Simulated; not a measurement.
# I6PdCs2, PBEsol: a self-consistent calculation at fixed positions

Program: an electronic-structure code (development build), plane waves with its own PAW datasets. The cell is a known structure type with other elements put in, then strained and with its atoms displaced. It was generated, and needn't be a real material.

## Input

Lengths are in Å, energies in eV and positions fractional. Keys for the starting density, mixing and convergence are left out.

```yaml
crystal:
  lattice:
    - [-0.242006, 6.042579, 5.819427]
    - [5.818378, -0.136292, 5.713713]
    - [5.49435, 5.612837, 0.187735]
  atoms:
    - { symbol: I, position: [0.788984, 0.267826, 0.212757] }
    - { symbol: I, position: [0.237125, 0.75235, 0.254008] }
    - { symbol: I, position: [0.259067, 0.780723, 0.75626] }
    - { symbol: I, position: [0.757253, 0.247043, 0.758058] }
    - { symbol: I, position: [0.244141, 0.238873, 0.759049] }
    - { symbol: I, position: [0.800626, 0.742608, 0.282671] }
    - { symbol: Pd, position: [0.022636, 0.992289, 0.980605] }
    - { symbol: Cs, position: [0.228805, 0.229507, 0.255232] }
    - { symbol: Cs, position: [0.718863, 0.775462, 0.761285] }
kpoints:
  mp_grid: { grid: [3, 3, 3], shift: [0.5, 0.0, 0.5] }
magnetization:
  spin_polarized: false
scf:
  occupations: { method: fermi_dirac }
  lower_state_search: "off"
hamiltonian:
  pseudopotentials: { kind: paw }
  xc: pbesol
basis:
  ecutwfc: 420
```

## Result

- Free energy: -62678.4857 eV per cell, -6964.2762 eV per atom (its zero depends on the PAW datasets)
- Energy extrapolated to zero smearing: -62678.4249 eV per cell
- Valence electrons: 138
- k-points at the start of the run: 14
- Spin: not polarised

Electrons near each atom are the smooth valence density's integral over a sphere (radii in Å: I 1.40, Pd 1.40, Cs 1.40). The spheres may overlap, only waves up to 11 Å⁻¹ are summed, and the values aren't ionic charges.

| Atom | Electrons |
|---|---|
| I 1 | 15.02 |
| I 2 | 15.02 |
| I 3 | 15.10 |
| I 4 | 15.02 |
| I 5 | 15.06 |
| I 6 | 15.06 |
| Pd 7 | 17.20 |
| Cs 8 | 6.68 |
| Cs 9 | 6.68 |

Long-wave Fourier components of the smooth valence density, as its integral over the cell times exp(-iG·r), in electrons:

| h k l | d, Å | Re | Im |
|---|---|---|---|
| 1 0 0 | 6.960 | 25.9 | -3.50 |
| 0 1 0 | 6.796 | 20.4 | 0.54 |
| 1 1 1 | 6.598 | 26.3 | -1.95 |
| 0 0 1 | 6.314 | 18.5 | 2.58 |
| 1 0 1 | 5.869 | 30.1 | -10.3 |
| 0 1 1 | 5.756 | 32.1 | 1.97 |
| 1 1 0 | 5.667 | 31.2 | -9.04 |
| 1 -1 0 | 4.325 | -2.71 | -6.40 |
| 2 1 1 | 4.186 | 0.29 | 0.08 |
| 1 2 1 | 4.075 | 0.76 | 13.9 |
| 1 0 -1 | 4.002 | -1.11 | 5.93 |
| 0 1 -1 | 3.975 | -2.38 | -12.4 |
| 1 1 2 | 3.923 | -4.12 | -1.33 |
| 2 0 1 | 3.669 | 20.3 | -6.22 |

This state isn't known to be the ground state.
